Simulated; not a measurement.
# Ti2O4, PBE with spin-orbit coupling: a self-consistent calculation at fixed positions

Program: an electronic-structure code (development build), plane waves with its own PAW datasets. The cell matches entry 1530151 of the Crystallography Open Database, at 1.000 times its volume per atom.

## Input

Lengths are in Å, energies in eV and positions fractional. Keys for the starting density, mixing and convergence are left out.

```yaml
crystal:
  lattice:
    - [-1.89, 1.89, 4.755]
    - [1.89, -1.89, 4.755]
    - [1.89, 1.89, -4.755]
  atoms:
    - { symbol: Ti, position: [0.0, 0.0, 0.0], spin: 1, spin_axis: [0.34649, 0.34649, -0.87172] }
    - { symbol: Ti, position: [0.75, 0.25, 0.5], spin: 1, spin_axis: [0.34649, 0.34649, -0.87172] }
    - { symbol: O, position: [0.1775, 0.1775, 0.0] }
    - { symbol: O, position: [0.9275, 0.4275, 0.5] }
    - { symbol: O, position: [0.5725, 0.0725, 0.5] }
    - { symbol: O, position: [0.8225, 0.8225, 0.0] }
kpoints:
  mp_grid: { grid: [5, 5, 7], shift: [0.5, 0.5, 0.0] }
magnetization:
  noncollinear: true
  spin_orbit: true
scf:
  occupations: { method: fermi_dirac }
hamiltonian:
  pseudopotentials: { kind: paw_fr }
  xc: pbe
basis:
  ecutwfc: 420
```

## Result

- Free energy: -7272.9770 eV per cell, -1212.1628 eV per atom (its zero depends on the PAW datasets)
- Energy extrapolated to zero smearing: -7272.9770 eV per cell
- Valence electrons: 48
- k-points at the start of the run: 54
- Spin: spinor wavefunctions, with every site's spin moment under 0.01 μB

Electrons near each atom are the smooth valence density's integral over a sphere (radii in Å: Ti 1.40, O 0.95). The spheres may overlap, only waves up to 11 Å⁻¹ are summed, and the values aren't ionic charges.

| Atom | Electrons |
|---|---|
| Ti 1 | 13.05 |
| Ti 2 | 13.05 |
| O 3 | 5.91 |
| O 4 | 5.91 |
| O 5 | 5.91 |
| O 6 | 5.91 |

Long-wave Fourier components of the smooth valence density, as its integral over the cell times exp(-iG·r), in electrons:

| h k l | d, Å | Re | Im |
|---|---|---|---|
| 1 0 -1 | 3.513 | 12.3 | -12.3 |
| 0 1 0 | 3.513 | 12.3 | -12.3 |
| 0 1 -1 | 3.513 | 12.3 | 12.3 |
| 1 0 0 | 3.513 | 12.3 | 12.3 |
| 2 1 -2 | 2.429 | -1.59 | -1.59 |
| 1 2 -2 | 2.429 | -1.59 | 1.59 |
| 1 2 -1 | 2.429 | -1.59 | -1.59 |
| 2 1 -1 | 2.429 | -1.59 | 1.59 |
| 2 2 -2 | 2.377 | 7.82 | 0.00 |
| 2 0 -1 | 2.330 | 2.50 | 0.00 |
| 0 2 -1 | 2.330 | 2.50 | 0.00 |
| 1 1 0 | 2.330 | 2.50 | 0.00 |
| 1 1 -2 | 2.330 | 2.50 | 0.00 |
| 1 -1 1 | 1.890 | 20.5 | 0.00 |

This state isn't known to be the ground state.
